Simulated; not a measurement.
# Se4SnCdCu2, PBE: a self-consistent calculation at fixed positions

Program: an electronic-structure code (development build), plane waves with its own PAW datasets. The cell matches entry 1531985 of the Crystallography Open Database, at 1.009 times its volume per atom.

## Input

Lengths are in Å, energies in eV and positions fractional. Keys for the starting density, mixing and convergence are left out.

```yaml
crystal:
  lattice:
    - [0.0, 5.850468, 0.0]
    - [5.850468, 0.0, 0.0]
    - [2.925234, 2.925234, -5.71834]
  atoms:
    - { symbol: Se, position: [0.39975, 0.39975, 0.7247] }
    - { symbol: Se, position: [0.60025, 0.12445, 0.2753] }
    - { symbol: Se, position: [0.87555, 0.87555, 0.7247] }
    - { symbol: Se, position: [0.12445, 0.60025, 0.2753] }
    - { symbol: Sn, position: [0.5, 0.5, 0.0] }
    - { symbol: Cd, position: [0.0, 0.0, 0.0] }
    - { symbol: Cu, position: [0.75, 0.25, 0.5] }
    - { symbol: Cu, position: [0.25, 0.75, 0.5] }
kpoints:
  mp_grid: { grid: [4, 4, 3], shift: [0.0, 0.0, 0.5] }
magnetization:
  spin_polarized: false
scf:
  occupations: { method: fermi_dirac }
  lower_state_search: "off"
hamiltonian:
  pseudopotentials: { kind: paw }
  xc: pbe
basis:
  ecutwfc: 420
```

## Result

- Free energy: -49408.1345 eV per cell, -6176.0168 eV per atom (its zero depends on the PAW datasets)
- Energy extrapolated to zero smearing: -49408.1319 eV per cell
- Valence electrons: 136
- k-points at the start of the run: 17
- Spin: not polarised

Electrons near each atom are the smooth valence density's integral over a sphere (radii in Å: Se 1.40, Sn 1.40, Cd 1.40, Cu 1.40). The spheres may overlap, only waves up to 11 Å⁻¹ are summed, and the values aren't ionic charges.

| Atom | Electrons |
|---|---|
| Se 1 | 15.14 |
| Se 2 | 15.14 |
| Se 3 | 15.14 |
| Se 4 | 15.14 |
| Sn 5 | 12.40 |
| Cd 6 | 18.72 |
| Cu 7 | 18.57 |
| Cu 8 | 18.57 |

Long-wave Fourier components of the smooth valence density, as its integral over the cell times exp(-iG·r), in electrons:

| h k l | d, Å | Re | Im |
|---|---|---|---|
| 0 0 1 | 5.718 | -14.7 | 0.00 |
| 0 1 0 | 5.208 | 3.22 | 0.00 |
| 0 1 1 | 5.208 | 3.22 | 0.00 |
| 1 0 0 | 5.208 | 3.22 | 0.00 |
| 1 0 1 | 5.208 | 3.22 | 0.00 |
| 1 1 1 | 4.137 | -6.49 | 0.00 |
| 1 -1 0 | 4.137 | -6.49 | 0.00 |
| 1 1 0 | 3.352 | 53.7 | 45.7 |
| 1 1 2 | 3.352 | 53.7 | -45.7 |
| 1 -1 1 | 3.352 | 53.7 | 45.7 |
| 1 -1 -1 | 3.352 | 53.7 | -45.7 |
| 0 1 2 | 3.194 | 8.47 | 0.00 |
| 0 1 -1 | 3.194 | 8.47 | 0.00 |
| 1 0 2 | 3.194 | 8.47 | 0.00 |

This state isn't known to be the ground state.
